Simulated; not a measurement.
# Pb2RhSeO6, PBE: a self-consistent calculation at fixed positions

Program: an electronic-structure code (development build), plane waves with its own PAW datasets. The cell is a known structure type with other elements put in, at an estimated volume. It was generated, and needn't be a real material.

## Input

Lengths are in Å, energies in eV and positions fractional. Keys for the starting density, mixing and convergence are left out.

```yaml
crystal:
  lattice:
    - [-2.8031, 2.8031, 3.962991]
    - [2.8031, -2.8031, 3.962991]
    - [2.8031, 2.8031, -3.962991]
  atoms:
    - { symbol: Pb, position: [0.25, 0.75, 0.5] }
    - { symbol: Pb, position: [0.75, 0.25, 0.5] }
    - { symbol: Rh, position: [0.0, 0.0, 0.0] }
    - { symbol: Se, position: [0.5, 0.5, 0.0] }
    - { symbol: O, position: [0.26145, 0.26145, 0.5229] }
    - { symbol: O, position: [0.26145, 0.73855, 0.0] }
    - { symbol: O, position: [0.73855, 0.73855, 0.4771] }
    - { symbol: O, position: [0.73855, 0.26145, 0.0] }
    - { symbol: O, position: [0.2596, 0.2596, 0.0] }
    - { symbol: O, position: [0.7404, 0.7404, 0.0] }
kpoints:
  mp_grid: { grid: [4, 4, 5], shift: [0.0, 0.0, 0.5] }
magnetization:
  spin_polarized: false
scf:
  occupations: { method: fermi_dirac, width: 0.0308 }
  lower_state_search: "off"
hamiltonian:
  pseudopotentials: { kind: paw }
  xc: pbe
basis:
  ecutwfc: 420
```

## Result

- Free energy: -39080.8608 eV per cell, -3908.0861 eV per atom (its zero depends on the PAW datasets)
- Energy extrapolated to zero smearing: -39080.8483 eV per cell
- Valence electrons: 97
- k-points at the start of the run: 27
- Spin: not polarised

Electrons near each atom are the smooth valence density's integral over a sphere (radii in Å: Pb 1.40, Rh 1.40, Se 1.40, O 0.95). The spheres may overlap, only waves up to 11 Å⁻¹ are summed, and the values aren't ionic charges.

| Atom | Electrons |
|---|---|
| Pb 1 | 11.76 |
| Pb 2 | 11.76 |
| Rh 3 | 16.42 |
| Se 4 | 16.31 |
| O 5 | 5.67 |
| O 6 | 5.67 |
| O 7 | 5.67 |
| O 8 | 5.67 |
| O 9 | 5.67 |
| O 10 | 5.67 |

Long-wave Fourier components of the smooth valence density, as its integral over the cell times exp(-iG·r), in electrons:

| h k l | d, Å | Re | Im |
|---|---|---|---|
| 0 1 0 | 4.577 | -1.57 | 0.00 |
| 0 1 -1 | 4.577 | -1.57 | 0.00 |
| 1 0 0 | 4.577 | -1.57 | 0.00 |
| 1 0 -1 | 4.577 | -1.57 | 0.00 |
| 1 -1 0 | 3.964 | 16.4 | 0.00 |
| 0 0 1 | 3.964 | 16.4 | 0.00 |
| 1 1 -1 | 3.963 | 16.4 | 0.00 |
| 1 -1 -1 | 2.803 | 25.5 | 0.00 |
| 1 -1 1 | 2.803 | 25.5 | 0.00 |
| 0 2 -1 | 2.803 | 25.5 | 0.00 |
| 1 1 0 | 2.803 | 25.5 | 0.00 |
| 1 1 -2 | 2.803 | 25.5 | 0.00 |
| 2 0 -1 | 2.803 | 25.5 | 0.00 |
| 2 -1 -1 | 2.390 | 0.08 | 0.00 |

This state isn't known to be the ground state.
